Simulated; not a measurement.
# ScCl2, PBE: a self-consistent calculation at fixed positions

Program: an electronic-structure code (development build), plane waves with its own PAW datasets. The system is an isolated atom, molecule or cluster in a periodic box.

## Input

Lengths are in Å, energies in eV and positions fractional. Keys for the starting density, mixing and convergence are left out.

```yaml
crystal:
  lattice:
    - [12.275259, 0.0, 0.0]
    - [0.0, 13.582748, 0.0]
    - [0.0, 0.0, 13.426017]
  atoms:
    - { symbol: Sc, position: [0.50201242, 0.496616038, 0.493491016] }
    - { symbol: Cl, position: [0.587025343, 0.373221297, 0.622421843] }
    - { symbol: Cl, position: [0.412974657, 0.626778703, 0.377578157] }
kpoints:
  mp_grid: { grid: [1, 1, 1], shift: [0.0, 0.0, 0.0] }
magnetization:
  spin_polarized: false
scf:
  occupations: { method: gaussian, width: 0.0259 }
  lower_state_search: "off"
hamiltonian:
  pseudopotentials: { kind: paw }
  xc: pbe
total_charge: 1
basis:
  ecutwfc: 420
```

## Result

- Free energy: -4290.7762 eV per cell, -1430.2587 eV per atom (its zero depends on the PAW datasets)
- Energy extrapolated to zero smearing: -4290.7762 eV per cell
- Valence electrons: 24
- k-points at the start of the run: 1
- Spin: not polarised

Electrons near each atom are the smooth valence density's integral over a sphere (radii in Å: Sc 1.40, Cl 1.28). The spheres may overlap, only waves up to 11 Å⁻¹ are summed, and the values aren't ionic charges.

| Atom | Electrons |
|---|---|
| Sc 1 | 9.00 |
| Cl 2 | 6.02 |
| Cl 3 | 6.03 |

Long-wave Fourier components of the smooth valence density, as its integral over the cell times exp(-iG·r), in electrons:

| h k l | d, Å | Re | Im |
|---|---|---|---|
| 0 1 0 | 13.583 | -19.2 | -0.20 |
| 0 0 1 | 13.426 | -19.4 | -0.37 |
| 1 0 0 | 12.275 | -21.1 | 0.12 |
| 0 1 1 | 9.549 | 22.5 | 0.56 |
| 0 1 -1 | 9.549 | 9.34 | -0.17 |
| 1 1 0 | 9.107 | 22.0 | 0.08 |
| 1 -1 0 | 9.107 | 12.2 | -0.30 |
| 1 0 1 | 9.059 | 12.6 | 0.24 |
| 1 0 -1 | 9.059 | 22.1 | -0.48 |
| 1 1 1 | 7.537 | -20.1 | -0.43 |
| 1 1 -1 | 7.537 | -15.7 | 0.28 |
| 1 -1 1 | 7.537 | -2.35 | -0.06 |
| 1 -1 -1 | 7.537 | -19.7 | 0.66 |
| 0 2 0 | 6.791 | 8.63 | 0.36 |

This state isn't known to be the ground state.
